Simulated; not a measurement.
# GeGa4O8, r2SCAN: a self-consistent calculation at fixed positions

Program: an electronic-structure code (development build), plane waves with its own PAW datasets. The cell is a slab in vacuum. It was generated, and needn't be a real material.

## Input

Lengths are in Å, energies in eV and positions fractional. Keys for the starting density, mixing and convergence are left out.

```yaml
crystal:
  lattice:
    - [3.090673, 0.0, 0.0]
    - [-1.548608, 6.32722, 0.0]
    - [0.0, 0.0, 19.693228]
  atoms:
    - { symbol: Ge, position: [0.993709, 0.977262, 0.059685] }
    - { symbol: Ga, position: [0.120547, 0.047504, 0.321566] }
    - { symbol: Ga, position: [0.429657, 0.770302, 0.20733] }
    - { symbol: Ga, position: [0.882462, 0.531182, 0.350787] }
    - { symbol: Ga, position: [0.753095, 0.315852, 0.160758] }
    - { symbol: O, position: [0.63027, 0.000994, 0.379377] }
    - { symbol: O, position: [0.076623, 0.817108, 0.1504] }
    - { symbol: O, position: [0.911851, 0.76079, 0.274856] }
    - { symbol: O, position: [0.642445, 0.060367, 0.25161] }
    - { symbol: O, position: [0.403034, 0.777413, 0.039043] }
    - { symbol: O, position: [0.695303, 0.169008, 0.087604] }
    - { symbol: O, position: [0.311148, 0.360058, 0.331876] }
    - { symbol: O, position: [0.31579, 0.475451, 0.184342] }
kpoints:
  mp_grid: { grid: [6, 3, 1], shift: [0.0, 0.0, 0.0] }
magnetization:
  spin_polarized: false
scf:
  occupations: { method: fermi_dirac }
  lower_state_search: "off"
hamiltonian:
  pseudopotentials: { kind: paw }
  xc: r2scan
basis:
  ecutwfc: 500
```

## Result

- Free energy: -24007.8071 eV per cell, -1846.7544 eV per atom (its zero depends on the PAW datasets)
- Energy extrapolated to zero smearing: -24007.7622 eV per cell
- Valence electrons: 114
- k-points at the start of the run: 10
- Spin: not polarised

Electrons near each atom are the smooth valence density's integral over a sphere (radii in Å: Ge 1.40, Ga 1.40, O 0.95). The spheres may overlap, only waves up to 11 Å⁻¹ are summed, and the values aren't ionic charges.

| Atom | Electrons |
|---|---|
| Ge 1 | 13.22 |
| Ga 2 | 12.76 |
| Ga 3 | 13.44 |
| Ga 4 | 12.10 |
| Ga 5 | 12.90 |
| O 6 | 5.60 |
| O 7 | 5.83 |
| O 8 | 5.72 |
| O 9 | 5.67 |
| O 10 | 5.49 |
| O 11 | 5.82 |
| O 12 | 5.69 |
| O 13 | 5.76 |

Long-wave Fourier components of the smooth valence density, as the integral over the cell of the density times exp(-iG·r), in electrons:

| h k l | d, Å | Re | Im |
|---|---|---|---|
| 0 0 1 | 19.693 | 18.4 | -86.2 |
| 0 0 2 | 9.847 | -29.9 | -10.1 |
| 0 0 3 | 6.564 | 12.9 | -8.33 |
| 0 1 0 | 6.327 | 17.2 | 5.81 |
| 0 1 1 | 6.024 | 14.1 | -3.16 |
| 0 1 -1 | 6.024 | 7.36 | 12.4 |
| 0 1 2 | 5.323 | 10.4 | -6.59 |
| 0 1 -2 | 5.323 | 4.92 | 3.09 |
| 0 0 4 | 4.923 | -15.1 | -18.1 |
| 0 1 3 | 4.556 | 4.18 | -7.48 |
| 0 1 -3 | 4.556 | 19.4 | 8.05 |
| 0 0 5 | 3.939 | 1.40 | 12.8 |
| 0 1 4 | 3.886 | 5.08 | -4.19 |
| 0 1 -4 | 3.886 | 12.7 | 35.0 |

This state isn't known to be the ground state.
